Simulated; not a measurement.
# Tm2Sc3, PBE: a self-consistent calculation at fixed positions

Program: an electronic-structure code (development build), plane waves with its own PAW datasets. The cell is a crystal's, with a point defect. It was generated, and needn't be a real material.

## Input

Lengths are in Å, energies in eV and positions fractional. Keys for the starting density, mixing and convergence are left out.

```yaml
crystal:
  lattice:
    - [-1.842625, 5.595248, 4.447747]
    - [3.793447, 0.059619, -0.029059]
    - [1.961864, 1.990776, -4.55378]
  atoms:
    - { symbol: Tm, position: [0.007224, 0.986758, 0.007347] }
    - { symbol: Tm, position: [0.49806, 0.006537, 0.490714] }
    - { symbol: Sc, position: [0.676939, 0.328747, 0.981693] }
    - { symbol: Sc, position: [0.328439, 0.638084, 0.010375] }
    - { symbol: Sc, position: [0.831287, 0.647427, 0.515875] }
kpoints:
  mp_grid: { grid: [3, 5, 4], shift: [0.0, 0.0, 0.0] }
magnetization:
  spin_polarized: false
scf:
  occupations: { method: tetrahedron }
  lower_state_search: "off"
hamiltonian:
  pseudopotentials: { kind: paw }
  xc: pbe
basis:
  ecutwfc: 420
```

## Result

- Free energy: -32227.1838 eV per cell, -6445.4368 eV per atom (its zero depends on the PAW datasets)
- Valence electrons: 79
- k-points at the start of the run: 31
- Spin: not polarised

Electrons near each atom are the smooth valence density's integral over a sphere (radii in Å: Tm 1.40, Sc 1.40). The spheres may overlap, only waves up to 11 Å⁻¹ are summed, and the values aren't ionic charges.

| Atom | Electrons |
|---|---|
| Tm 1 | 21.07 |
| Tm 2 | 21.08 |
| Sc 3 | 9.72 |
| Sc 4 | 9.59 |
| Sc 5 | 9.65 |

Long-wave Fourier components of the smooth valence density, as its integral over the cell times exp(-iG·r), in electrons:

| h k l | d, Å | Re | Im |
|---|---|---|---|
| 1 0 0 | 6.921 | -4.19 | 7.46 |
| 0 0 1 | 4.777 | 8.51 | -0.70 |
| 1 0 -1 | 4.511 | 28.4 | -8.20 |
| 1 0 1 | 3.530 | 22.4 | -6.19 |
| 1 -1 -1 | 3.514 | 22.8 | 5.73 |
| 0 1 0 | 3.477 | 21.7 | 5.39 |
| 2 0 0 | 3.460 | 22.0 | 5.05 |
| 0 1 1 | 3.390 | -3.09 | -6.43 |
| 1 -1 0 | 3.293 | -3.73 | -8.39 |
| 2 0 -1 | 3.224 | -4.55 | -4.79 |
| 1 1 0 | 2.949 | 5.97 | 1.25 |
| 2 -1 -1 | 2.928 | 5.62 | -4.10 |
| 1 1 1 | 2.723 | 46.8 | 1.79 |
| 2 -1 0 | 2.640 | 45.4 | -3.63 |

This state isn't known to be the ground state.
